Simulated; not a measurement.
# B3La3Pt6, PBE: a self-consistent calculation at fixed positions

Program: an electronic-structure code (development build), plane waves with its own PAW datasets. The cell is disordered. It was generated, and needn't be a real material.

## Input

Lengths are in Å, energies in eV and positions fractional. Keys for the starting density, mixing and convergence are left out.

```yaml
crystal:
  lattice:
    - [7.455174, -1.133827, 0.259546]
    - [1.756346, 5.907907, -0.207277]
    - [0.288076, 1.73359, 4.791662]
  atoms:
    - { symbol: B, position: [0.194183, 0.600049, 0.843378] }
    - { symbol: B, position: [0.251801, 0.877296, 0.894661] }
    - { symbol: B, position: [0.954693, 0.529549, 0.918889] }
    - { symbol: La, position: [0.013014, 0.379764, 0.456394] }
    - { symbol: La, position: [0.632874, 0.470611, 0.789918] }
    - { symbol: La, position: [0.325671, 0.873682, 0.392002] }
    - { symbol: Pt, position: [0.374374, 0.445016, 0.239206] }
    - { symbol: Pt, position: [0.315026, 0.229533, 0.849729] }
    - { symbol: Pt, position: [0.952549, 0.892586, 0.610518] }
    - { symbol: Pt, position: [0.605162, 0.12282, 0.509669] }
    - { symbol: Pt, position: [0.964419, 0.111377, 0.081162] }
    - { symbol: Pt, position: [0.672318, 0.761952, 0.14233] }
kpoints:
  mp_grid: { grid: [3, 3, 4], shift: [0.5, 0.5, 0.0] }
magnetization:
  spin_polarized: false
scf:
  occupations: { method: fermi_dirac }
  lower_state_search: "off"
hamiltonian:
  pseudopotentials: { kind: paw }
  xc: pbe
basis:
  ecutwfc: 420
```

## Result

- Free energy: -94358.7432 eV per cell, -7863.2286 eV per atom (its zero depends on the PAW datasets)
- Energy extrapolated to zero smearing: -94358.6335 eV per cell
- Valence electrons: 150
- k-points at the start of the run: 19
- Spin: not polarised

Electrons near each atom are the smooth valence density's integral over a sphere (radii in Å: B 1.15, La 1.40, Pt 1.40). The spheres may overlap, only waves up to 11 Å⁻¹ are summed, and the values aren't ionic charges.

| Atom | Electrons |
|---|---|
| B 1 | 2.81 |
| B 2 | 2.59 |
| B 3 | 2.66 |
| La 4 | 8.36 |
| La 5 | 8.34 |
| La 6 | 8.46 |
| Pt 7 | 17.09 |
| Pt 8 | 17.05 |
| Pt 9 | 16.97 |
| Pt 10 | 16.92 |
| Pt 11 | 16.91 |
| Pt 12 | 16.78 |

Long-wave Fourier components of the smooth valence density, as the integral over the cell of the density times exp(-iG·r), in electrons:

| h k l | d, Å | Re | Im |
|---|---|---|---|
| 1 0 0 | 7.475 | -4.89 | -0.07 |
| 0 1 0 | 5.812 | 13.0 | -14.1 |
| 1 1 0 | 4.912 | 0.15 | 16.1 |
| 0 0 1 | 4.852 | -0.10 | -6.46 |
| 0 1 1 | 4.462 | -1.59 | 4.86 |
| 1 -1 0 | 4.322 | 31.8 | 6.91 |
| 1 0 -1 | 4.080 | -1.02 | -14.3 |
| 1 0 1 | 4.060 | 4.61 | 3.57 |
| 1 1 1 | 4.004 | -12.3 | -23.3 |
| 2 0 0 | 3.737 | 9.33 | 9.80 |
| 1 -1 -1 | 3.679 | 0.24 | 13.7 |
| 2 1 0 | 3.350 | 20.1 | -10.1 |
| 0 1 -1 | 3.263 | -15.8 | -8.89 |
| 1 1 -1 | 3.079 | 1.91 | -15.3 |

This state isn't known to be the ground state.
